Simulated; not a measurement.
# Cs2Ni2I6Cl, PBE: a self-consistent calculation at fixed positions

Program: an electronic-structure code (development build), plane waves with its own PAW datasets. The cell is a crystal's, with a point defect. It was generated, and needn't be a real material.

## Input

Lengths are in Å, energies in eV and positions fractional. Keys for the starting density, mixing and convergence are left out.

```yaml
crystal:
  lattice:
    - [8.105718, 0.014213, -0.104679]
    - [-4.04055, 7.051507, 0.043608]
    - [-0.087695, -0.008447, 6.825731]
  atoms:
    - { symbol: Cs, position: [0.3474, 0.677832, 0.74703], spin: 0.0 }
    - { symbol: Cs, position: [0.676754, 0.351328, 0.24816], spin: 0.0 }
    - { symbol: Ni, position: [0.997595, 0.017529, 0.997188], spin: 2.0 }
    - { symbol: Ni, position: [0.993503, 0.999688, 0.47742], spin: 2.0 }
    - { symbol: I, position: [0.165807, 0.327786, 0.230313], spin: 0.0 }
    - { symbol: I, position: [0.836974, 0.16311, 0.74521], spin: 0.0 }
    - { symbol: I, position: [0.690882, 0.839259, 0.240324], spin: 0.0 }
    - { symbol: I, position: [0.852572, 0.679121, 0.755392], spin: 0.0 }
    - { symbol: I, position: [0.147609, 0.823073, 0.256422], spin: 0.0 }
    - { symbol: I, position: [0.312072, 0.145809, 0.746618], spin: 0.0 }
    - { symbol: Cl, position: [0.432503, 0.569372, 0.216409], spin: 0.0 }
kpoints:
  mp_grid: { grid: [3, 3, 3], shift: [0.0, 0.5, 0.0] }
magnetization:
  spin_polarized: true
scf:
  occupations: { method: methfessel_paxton, width: 0.2469 }
hamiltonian:
  pseudopotentials: { kind: paw }
  xc: pbe
total_charge: 1
basis:
  ecutwfc: 420
```

## Result

- Free energy: -69186.1439 eV per cell, -6289.6494 eV per atom (its zero depends on the PAW datasets)
- Energy extrapolated to zero smearing: -69186.1569 eV per cell
- Valence electrons: 162
- k-points at the start of the run: 14
- Spin: collinear
- Total spin moment of the cell: about -0.1 μB

Electrons near each atom are the smooth valence density's integral over a sphere (radii in Å: Cs 1.40, Ni 1.38, I 1.40, Cl 1.28). The spheres may overlap, only waves up to 11 Å⁻¹ are summed, and the values aren't ionic charges. The spin moments are the program's own, from other spheres that don't overlap.

| Atom | Electrons | Spin moment, μB |
|---|---|---|
| Cs 1 | 6.66 | 0.00 |
| Cs 2 | 6.66 | 0.00 |
| Ni 3 | 17.10 | 1.24 |
| Ni 4 | 17.06 | -1.25 |
| I 5 | 15.38 | 0.00 |
| I 6 | 15.05 | 0.01 |
| I 7 | 15.34 | 0.00 |
| I 8 | 15.02 | -0.02 |
| I 9 | 15.05 | -0.01 |
| I 10 | 15.03 | 0.00 |
| Cl 11 | 6.80 | 0.00 |

Long-wave Fourier components of the smooth valence density, as its integral over the cell times exp(-iG·r), in electrons:

| h k l | d, Å | Re | Im |
|---|---|---|---|
| 0 1 0 | 7.059 | 39.3 | 3.22 |
| 1 0 0 | 7.039 | 43.7 | -1.04 |
| 1 -1 0 | 7.018 | 48.7 | 5.48 |
| 0 0 1 | 6.824 | 3.29 | -7.57 |
| 1 0 -1 | 4.958 | 11.8 | -2.69 |
| 1 -1 -1 | 4.945 | -13.2 | 11.7 |
| 0 1 -1 | 4.912 | -16.8 | -7.91 |
| 0 1 1 | 4.900 | 12.5 | 4.41 |
| 1 0 1 | 4.843 | -12.6 | 1.34 |
| 1 -1 1 | 4.841 | 18.5 | -3.40 |
| 1 1 0 | 4.075 | 19.9 | 0.89 |
| 1 -2 0 | 4.063 | 12.7 | -0.60 |
| 2 -1 0 | 4.052 | 13.5 | -3.76 |
| 0 2 0 | 3.529 | -6.07 | -6.86 |

This state isn't known to be the ground state.
